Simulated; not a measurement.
# Si4Zr4, PBE: a self-consistent calculation at fixed positions

Program: an electronic-structure code (development build), plane waves with its own PAW datasets. The cell is a known structure type with other elements put in, then strained and with its atoms displaced. It was generated, and needn't be a real material.

## Input

Lengths are in Å, energies in eV and positions fractional. Keys for the starting density, mixing and convergence are left out.

```yaml
crystal:
  lattice:
    - [7.363884, 0.2633, 0.225408]
    - [0.129523, 3.615236, -0.104083]
    - [0.163772, -0.153729, 5.356591]
  atoms:
    - { symbol: Si, position: [0.033551, 0.238569, 0.635409] }
    - { symbol: Si, position: [0.45822, 0.756572, 0.125668] }
    - { symbol: Si, position: [0.54341, 0.247082, 0.868977] }
    - { symbol: Si, position: [0.96142, 0.749712, 0.377086] }
    - { symbol: Zr, position: [0.184345, 0.248893, 0.115178] }
    - { symbol: Zr, position: [0.318922, 0.76026, 0.619062] }
    - { symbol: Zr, position: [0.683262, 0.252763, 0.382198] }
    - { symbol: Zr, position: [0.819287, 0.751316, 0.882784] }
kpoints:
  mp_grid: { grid: [3, 5, 4], shift: [0.5, 0.0, 0.5] }
magnetization:
  spin_polarized: false
scf:
  occupations: { method: fermi_dirac }
  lower_state_search: "off"
hamiltonian:
  pseudopotentials: { kind: paw }
  xc: pbe
basis:
  ecutwfc: 420
```

## Result

- Free energy: -19285.0605 eV per cell, -2410.6326 eV per atom (its zero depends on the PAW datasets)
- Energy extrapolated to zero smearing: -19285.0050 eV per cell
- Valence electrons: 64
- k-points at the start of the run: 30
- Spin: not polarised

Electrons near each atom are the smooth valence density's integral over a sphere (radii in Å: Si 1.40, Zr 1.40). The spheres may overlap, only waves up to 11 Å⁻¹ are summed, and the values aren't ionic charges.

| Atom | Electrons |
|---|---|
| Si 1 | 3.82 |
| Si 2 | 3.81 |
| Si 3 | 3.82 |
| Si 4 | 3.80 |
| Zr 5 | 10.15 |
| Zr 6 | 10.09 |
| Zr 7 | 10.10 |
| Zr 8 | 10.17 |

Long-wave Fourier components of the smooth valence density, as its integral over the cell times exp(-iG·r), in electrons:

| h k l | d, Å | Re | Im |
|---|---|---|---|
| 1 0 0 | 7.338 | 0.03 | 0.09 |
| 0 0 1 | 5.342 | 0.21 | 0.36 |
| 1 0 1 | 4.457 | 4.26 | -0.14 |
| 1 0 -1 | 4.192 | 4.31 | -0.41 |
| 2 0 0 | 3.669 | -13.2 | 0.43 |
| 0 1 0 | 3.603 | 0.70 | -0.01 |
| 1 1 0 | 3.334 | -0.01 | -0.47 |
| 1 -1 0 | 3.143 | -0.13 | -0.55 |
| 2 0 1 | 3.119 | -10.9 | 0.23 |
| 0 1 -1 | 3.075 | 12.7 | -0.45 |
| 2 0 -1 | 2.938 | 9.98 | -0.26 |
| 0 1 1 | 2.906 | -12.5 | 0.33 |
| 1 1 -1 | 2.863 | -14.5 | 0.39 |
| 1 -1 1 | 2.810 | 14.1 | 0.22 |

This state isn't known to be the ground state.
